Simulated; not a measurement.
# Cu4S2O10, PBE: a self-consistent calculation at fixed positions

Program: an electronic-structure code (development build), plane waves with its own PAW datasets. The cell is strained, with displaced atoms. It was generated, and needn't be a real material.

## Input

Lengths are in Å, energies in eV and positions fractional. Keys for the starting density, mixing and convergence are left out.

```yaml
crystal:
  lattice:
    - [4.776275, 3.165518, -0.040331]
    - [4.829276, -3.244111, 0.011405]
    - [-0.567202, -3.146951, -6.287453]
  atoms:
    - { symbol: Cu, position: [0.501035, 0.990559, 0.982812] }
    - { symbol: Cu, position: [0.004344, 0.515614, 0.00018] }
    - { symbol: Cu, position: [0.833079, 0.095518, 0.778824] }
    - { symbol: Cu, position: [0.1329, 0.925117, 0.214326] }
    - { symbol: S, position: [0.281907, 0.608179, 0.666531] }
    - { symbol: S, position: [0.700257, 0.393623, 0.302014] }
    - { symbol: O, position: [0.499582, 0.711016, 0.78562] }
    - { symbol: O, position: [0.531568, 0.282971, 0.247983] }
    - { symbol: O, position: [0.850607, 0.281746, 0.558342] }
    - { symbol: O, position: [0.158452, 0.707183, 0.463126] }
    - { symbol: O, position: [0.13268, 0.140538, 0.983847] }
    - { symbol: O, position: [0.855977, 0.855043, 0.019858] }
    - { symbol: O, position: [0.418374, 0.283699, 0.742988] }
    - { symbol: O, position: [0.949484, 0.32031, 0.251314] }
    - { symbol: O, position: [0.592043, 0.686274, 0.257577] }
    - { symbol: O, position: [0.047405, 0.647906, 0.753877] }
kpoints:
  mp_grid: { grid: [4, 4, 3], shift: [0.0, 0.5, 0.0] }
magnetization:
  spin_polarized: false
scf:
  occupations: { method: fermi_dirac }
  lower_state_search: "off"
hamiltonian:
  pseudopotentials: { kind: paw }
  xc: pbe
basis:
  ecutwfc: 420
```

## Result

- Free energy: -33964.9215 eV per cell, -2122.8076 eV per atom (its zero depends on the PAW datasets)
- Energy extrapolated to zero smearing: -33964.8002 eV per cell
- Valence electrons: 148
- k-points at the start of the run: 24
- Spin: not polarised

Electrons near each atom are the smooth valence density's integral over a sphere (radii in Å: Cu 1.40, S 1.32, O 0.95). The spheres may overlap, only waves up to 11 Å⁻¹ are summed, and the values aren't ionic charges.

| Atom | Electrons |
|---|---|
| Cu 1 | 19.09 |
| Cu 2 | 18.88 |
| Cu 3 | 19.10 |
| Cu 4 | 18.99 |
| S 5 | 9.35 |
| S 6 | 10.03 |
| O 7 | 5.66 |
| O 8 | 6.08 |
| O 9 | 5.83 |
| O 10 | 6.26 |
| O 11 | 5.64 |
| O 12 | 5.73 |
| O 13 | 5.76 |
| O 14 | 5.90 |
| O 15 | 5.88 |
| O 16 | 5.80 |

Long-wave Fourier components of the smooth valence density, as its integral over the cell times exp(-iG·r), in electrons:

| h k l | d, Å | Re | Im |
|---|---|---|---|
| 0 0 1 | 6.314 | 39.6 | 2.22 |
| 0 1 0 | 5.053 | 15.7 | -0.15 |
| 1 0 -1 | 4.942 | 16.5 | 4.46 |
| 0 1 1 | 4.824 | 24.0 | 4.29 |
| 1 0 0 | 4.816 | 21.1 | 3.23 |
| 1 1 0 | 4.783 | 7.10 | 1.92 |
| 1 1 -1 | 3.990 | -13.2 | 4.05 |
| 1 1 1 | 3.657 | -56.5 | -4.65 |
| 0 1 -1 | 3.420 | 7.61 | 2.44 |
| 1 0 -2 | 3.353 | 11.1 | 2.58 |
| 1 0 1 | 3.237 | -7.50 | -3.06 |
| 0 1 2 | 3.212 | -6.18 | 7.86 |
| 1 -1 -1 | 3.204 | 19.9 | 7.23 |
| 0 0 2 | 3.157 | -11.6 | 2.14 |

This state isn't known to be the ground state.
